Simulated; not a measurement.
# Ho2Si4Cd2, PBE +U: a self-consistent calculation at fixed positions

Program: an electronic-structure code (development build), plane waves with its own PAW datasets. The cell is a known structure type with other elements put in, at an estimated volume. It was generated, and needn't be a real material.

## Input

Lengths are in Å, energies in eV and positions fractional. Keys for the starting density, mixing and convergence are left out.

```yaml
crystal:
  lattice:
    - [4.21361964, 0.0, 0.0]
    - [2.10680931, -8.60084221, 0.0]
    - [0.0, 0.0, -4.17289741]
  atoms:
    - { symbol: Ho, position: [0.108, 0.784, 0.75], spin: 4.0 }
    - { symbol: Ho, position: [0.892, 0.216, 0.25], spin: -4.0 }
    - { symbol: Si, position: [0.2534, 0.4932, 0.25], spin: 0.0 }
    - { symbol: Si, position: [0.7466, 0.5068, 0.75], spin: 0.0 }
    - { symbol: Si, position: [0.4581, 0.0838, 0.75], spin: 0.0 }
    - { symbol: Si, position: [0.5419, 0.9162, 0.25], spin: 0.0 }
    - { symbol: Cd, position: [0.6801, 0.6398, 0.25], spin: 0.0 }
    - { symbol: Cd, position: [0.3199, 0.3602, 0.75], spin: 0.0 }
kpoints:
  mp_grid: { grid: [5, 2, 4], shift: [0.0, 0.5, 0.5] }
magnetization:
  spin_polarized: true
scf:
  occupations: { method: fermi_dirac }
hamiltonian:
  pseudopotentials: { kind: paw }
  xc: pbe
  hubbard:
    projectors: all-electron-ortho-atomic
    sites: [{ species: Ho, l: f, u: 4.05, j: 0.75 }]
basis:
  ecutwfc: 420
```

## Result

- Free energy: -41690.6960 eV per cell, -5211.3370 eV per atom (its zero depends on the PAW datasets)
- Energy extrapolated to zero smearing: -41690.6579 eV per cell
- Valence electrons: 98
- k-points at the start of the run: 20 (the crystal's symmetry wasn't imposed)
- Spin: collinear
- Total spin moment of the cell: about 0.0 μB

Electrons near each atom are the smooth valence density's integral over a sphere (radii in Å: Ho 1.40, Si 1.40, Cd 1.40). The spheres may overlap, only waves up to 11 Å⁻¹ are summed, and the values aren't ionic charges. The spin moments are the program's own, from other spheres that don't overlap.

| Atom | Electrons | Spin moment, μB |
|---|---|---|
| Ho 1 | 19.01 | 3.10 |
| Ho 2 | 19.01 | -3.10 |
| Si 3 | 3.74 | 0.00 |
| Si 4 | 3.74 | 0.00 |
| Si 5 | 3.38 | 0.00 |
| Si 6 | 3.38 | 0.00 |
| Cd 7 | 19.46 | 0.00 |
| Cd 8 | 19.46 | 0.00 |

Long-wave Fourier components of the smooth valence density, as its integral over the cell times exp(-iG·r), in electrons:

| h k l | d, Å | Re | Im |
|---|---|---|---|
| 0 1 0 | 8.601 | -16.7 | 0.00 |
| 0 2 0 | 4.300 | -29.6 | 0.00 |
| 1 0 0 | 4.093 | 7.76 | 0.00 |
| 1 1 0 | 4.093 | 7.76 | 0.00 |
| 0 1 1 | 3.754 | -5.12 | 0.00 |
| 0 1 -1 | 3.754 | 5.12 | 0.00 |
| 1 -1 0 | 3.395 | 13.1 | 0.00 |
| 1 2 0 | 3.395 | 13.1 | 0.00 |
| 0 2 1 | 2.995 | -35.5 | 0.00 |
| 0 2 -1 | 2.995 | 35.5 | 0.00 |
| 1 0 1 | 2.922 | 39.1 | 0.00 |
| 1 0 -1 | 2.922 | -39.1 | 0.00 |
| 1 1 1 | 2.922 | -39.1 | 0.00 |
| 1 1 -1 | 2.922 | 39.1 | 0.00 |

This state isn't known to be the ground state. An open f shell has many self-consistent states, and a run often ends in a higher one.
